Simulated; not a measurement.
# Ge2SiLi4, revPBE: a self-consistent calculation at fixed positions

Program: an electronic-structure code (development build), plane waves with its own PAW datasets. The cell is a known structure type with other elements put in, at an estimated volume. It was generated, and needn't be a real material.

## Input

Lengths are in Å, energies in eV and positions fractional. Keys for the starting density, mixing and convergence are left out.

```yaml
crystal:
  lattice:
    - [4.668368, 0.0, 0.0]
    - [-2.334184, 4.042932, 0.0]
    - [-2.334184, 1.347644, 6.391434]
  atoms:
    - { symbol: Ge, position: [0.40695, 0.59305, 0.22085] }
    - { symbol: Ge, position: [0.26645, 0.73355, 0.79935] }
    - { symbol: Si, position: [0.1244, 0.8756, 0.3732] }
    - { symbol: Li, position: [0.836, 0.164, 0.508] }
    - { symbol: Li, position: [0.7006, 0.2994, 0.1018] }
    - { symbol: Li, position: [0.9967, 0.0033, 0.9901] }
    - { symbol: Li, position: [0.541, 0.459, 0.623] }
kpoints:
  mp_grid: { grid: [5, 5, 3], shift: [0.0, 0.0, 0.5] }
magnetization:
  spin_polarized: false
scf:
  occupations: { method: fermi_dirac }
  lower_state_search: "off"
hamiltonian:
  pseudopotentials: { kind: paw }
  xc: revpbe
basis:
  ecutwfc: 420
```

## Result

- Free energy: -10058.0562 eV per cell, -1436.8652 eV per atom (its zero depends on the PAW datasets)
- Energy extrapolated to zero smearing: -10058.0298 eV per cell
- Valence electrons: 44
- k-points at the start of the run: 24
- Spin: not polarised

Electrons near each atom are the smooth valence density's integral over a sphere (radii in Å: Ge 1.40, Si 1.40, Li 1.40). The spheres may overlap, only waves up to 11 Å⁻¹ are summed, and the values aren't ionic charges.

| Atom | Electrons |
|---|---|
| Ge 1 | 12.78 |
| Ge 2 | 12.73 |
| Si 3 | 3.04 |
| Li 4 | 2.58 |
| Li 5 | 2.59 |
| Li 6 | 2.72 |
| Li 7 | 2.66 |

Long-wave Fourier components of the smooth valence density, as its integral over the cell times exp(-iG·r), in electrons:

| h k l | d, Å | Re | Im |
|---|---|---|---|
| 0 0 1 | 6.391 | 4.29 | -1.95 |
| 1 0 0 | 3.956 | -8.48 | -14.1 |
| 1 -1 -1 | 3.956 | -8.48 | 14.1 |
| 0 1 0 | 3.956 | -8.48 | 14.1 |
| 0 1 1 | 3.725 | -5.09 | 10.1 |
| 1 0 -1 | 3.725 | -5.09 | -10.1 |
| 1 -1 0 | 3.725 | -5.10 | 10.1 |
| 0 0 2 | 3.196 | -13.2 | -0.15 |
| 1 0 1 | 3.091 | 3.46 | 1.83 |
| 0 1 -1 | 3.091 | 3.46 | -1.83 |
| 1 -1 -2 | 3.091 | 3.47 | -1.83 |
| 1 0 -2 | 2.782 | 4.13 | 9.15 |
| 1 -1 1 | 2.782 | 4.12 | -9.15 |
| 0 1 2 | 2.782 | 4.13 | -9.15 |

This state isn't known to be the ground state.
